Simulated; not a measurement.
# O8Ta2Ga2, r2SCAN: a self-consistent calculation at fixed positions

Program: an electronic-structure code (development build), plane waves with its own PAW datasets. The cell is a slab in vacuum. It was generated, and needn't be a real material.

## Input

Lengths are in Å, energies in eV and positions fractional. Keys for the starting density, mixing and convergence are left out.

```yaml
crystal:
  lattice:
    - [5.517943, 0.0, 0.0]
    - [-1.569836, 5.334883, 0.0]
    - [0.0, 0.0, 11.567819]
  atoms:
    - { symbol: O, position: [0.919287, 0.394253, 0.20659] }
    - { symbol: O, position: [0.042412, 0.915546, 0.230214] }
    - { symbol: O, position: [0.588628, 0.059808, 0.201478] }
    - { symbol: O, position: [0.228682, 0.740357, 0.370078] }
    - { symbol: O, position: [0.239006, 0.384856, 0.051721] }
    - { symbol: O, position: [0.514553, 0.478093, 0.277142] }
    - { symbol: O, position: [0.604208, 0.725826, 0.050469] }
    - { symbol: O, position: [0.13085, 0.85807, 0.026272] }
    - { symbol: Ta, position: [0.909734, 0.088225, 0.082466] }
    - { symbol: Ta, position: [0.292294, 0.703746, 0.178318] }
    - { symbol: Ga, position: [0.670285, 0.305632, 0.273641] }
    - { symbol: Ga, position: [0.034362, 0.911642, 0.36964] }
kpoints:
  mp_grid: { grid: [4, 4, 1], shift: [0.5, 0.0, 0.0] }
magnetization:
  spin_polarized: false
scf:
  occupations: { method: fermi_dirac }
  lower_state_search: "off"
hamiltonian:
  pseudopotentials: { kind: paw }
  xc: r2scan
basis:
  ecutwfc: 500
```

## Result

- Free energy: -32008.0407 eV per cell, -2667.3367 eV per atom (its zero depends on the PAW datasets)
- Energy extrapolated to zero smearing: -32007.9423 eV per cell
- Valence electrons: 100
- k-points at the start of the run: 8
- Spin: not polarised

Electrons near each atom are the smooth valence density's integral over a sphere (radii in Å: O 0.95, Ta 1.40, Ga 1.40). The spheres may overlap, only waves up to 11 Å⁻¹ are summed, and the values aren't ionic charges.

| Atom | Electrons |
|---|---|
| O 1 | 5.97 |
| O 2 | 5.90 |
| O 3 | 5.97 |
| O 4 | 5.76 |
| O 5 | 5.53 |
| O 6 | 6.00 |
| O 7 | 5.48 |
| O 8 | 5.54 |
| Ta 9 | 10.85 |
| Ta 10 | 10.73 |
| Ga 11 | 16.66 |
| Ga 12 | 13.83 |

Long-wave Fourier components of the smooth valence density, as its integral over the cell times exp(-iG·r), in electrons:

| h k l | d, Å | Re | Im |
|---|---|---|---|
| 0 0 1 | 11.568 | 21.7 | -70.6 |
| 0 0 2 | 5.784 | -19.0 | -10.7 |
| 0 1 0 | 5.335 | 9.05 | 8.25 |
| 1 0 0 | 5.293 | 11.4 | -4.24 |
| 0 1 1 | 4.845 | 2.51 | -4.92 |
| 0 1 -1 | 4.845 | -0.92 | 1.71 |
| 1 0 1 | 4.814 | 1.38 | -4.52 |
| 1 0 -1 | 4.814 | -1.02 | 3.87 |
| 1 -1 0 | 4.435 | -3.47 | -3.68 |
| 1 -1 1 | 4.141 | -4.62 | 25.9 |
| 1 -1 -1 | 4.141 | 9.24 | 8.25 |
| 0 1 2 | 3.921 | 1.92 | 10.5 |
| 0 1 -2 | 3.921 | 12.1 | 8.00 |
| 1 0 2 | 3.905 | 11.2 | -6.82 |

This state isn't known to be the ground state.
